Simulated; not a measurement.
# InPtMn, a composed functional: a self-consistent calculation at fixed positions

Program: an electronic-structure code (development build), plane waves with its own PAW datasets. The cell is a known structure type with other elements put in, then strained and with its atoms displaced. It was generated, and needn't be a real material.

## Input

Lengths are in Å, energies in eV and positions fractional. Keys for the starting density, mixing and convergence are left out.

```yaml
crystal:
  lattice:
    - [0.015103, 3.188236, 3.172165]
    - [3.189182, 0.028905, 3.158363]
    - [3.232725, 3.217977, -0.014638]
  atoms:
    - { symbol: In, position: [0.987016, 0.019284, 0.013032] }
    - { symbol: Pt, position: [0.214584, 0.211104, 0.270721] }
    - { symbol: Mn, position: [0.605595, 0.446975, 0.490375], spin: 4.5 }
kpoints:
  mp_grid: { grid: [3, 3, 3], shift: [0, 0, 0] }
magnetization:
  spin_polarized: true
scf:
  occupations: { method: fermi_dirac, width: 0.0801 }
  lower_state_search: full
hamiltonian:
  pseudopotentials: { kind: paw }
  xc: { preset: r2scan0, exx: 0.211 }
basis:
  ecutwfc: 500
```

## Result

The hybrid ran on the mesh above. Its free energy and density were then corrected to a 5×5×5 mesh, by adding the change that an r2SCAN run showed between the two meshes.

- Free energy: -22049.0414 eV per cell, -7349.6805 eV per atom (its zero depends on the PAW datasets)
- Valence electrons: 46
- Spin: collinear
- Total spin moment of the cell: about 4.3 μB

Electrons near each atom are the smooth valence density's integral over a sphere (radii in Å: In 1.40, Pt 1.40, Mn 1.40). The spheres may overlap, only waves up to 11 Å⁻¹ are summed, and the values aren't ionic charges. The spin moments are the program's own, from other spheres that don't overlap.

| Atom | Electrons | Spin moment, μB |
|---|---|---|
| In 1 | 11.56 | -0.01 |
| Pt 2 | 17.27 | 0.18 |
| Mn 3 | 14.19 | 4.16 |

Long-wave Fourier components of the smooth valence density, as its integral over the cell times exp(-iG·r), in electrons:

| h k l | d, Å | Re | Im |
|---|---|---|---|
| 0 0 1 | 3.715 | -4.33 | -14.2 |
| 1 1 1 | 3.692 | -6.60 | 14.1 |
| 1 0 0 | 3.669 | 2.69 | -4.68 |
| 0 1 0 | 3.648 | 1.03 | -17.2 |
| 0 1 1 | 3.203 | 6.14 | 1.20 |
| 1 0 1 | 3.188 | 5.23 | -7.15 |
| 1 1 0 | 3.172 | 7.69 | -8.98 |
| 1 1 2 | 2.281 | 21.6 | -1.31 |
| 1 0 -1 | 2.264 | 19.1 | -1.97 |
| 0 1 -1 | 2.249 | 20.9 | 4.86 |
| 2 1 1 | 2.249 | 17.0 | -2.87 |
| 1 2 1 | 2.244 | 20.2 | 3.40 |
| 1 -1 0 | 2.239 | 17.6 | -6.03 |
| 0 1 2 | 1.944 | -2.12 | 1.49 |

This state isn't known to be the ground state.
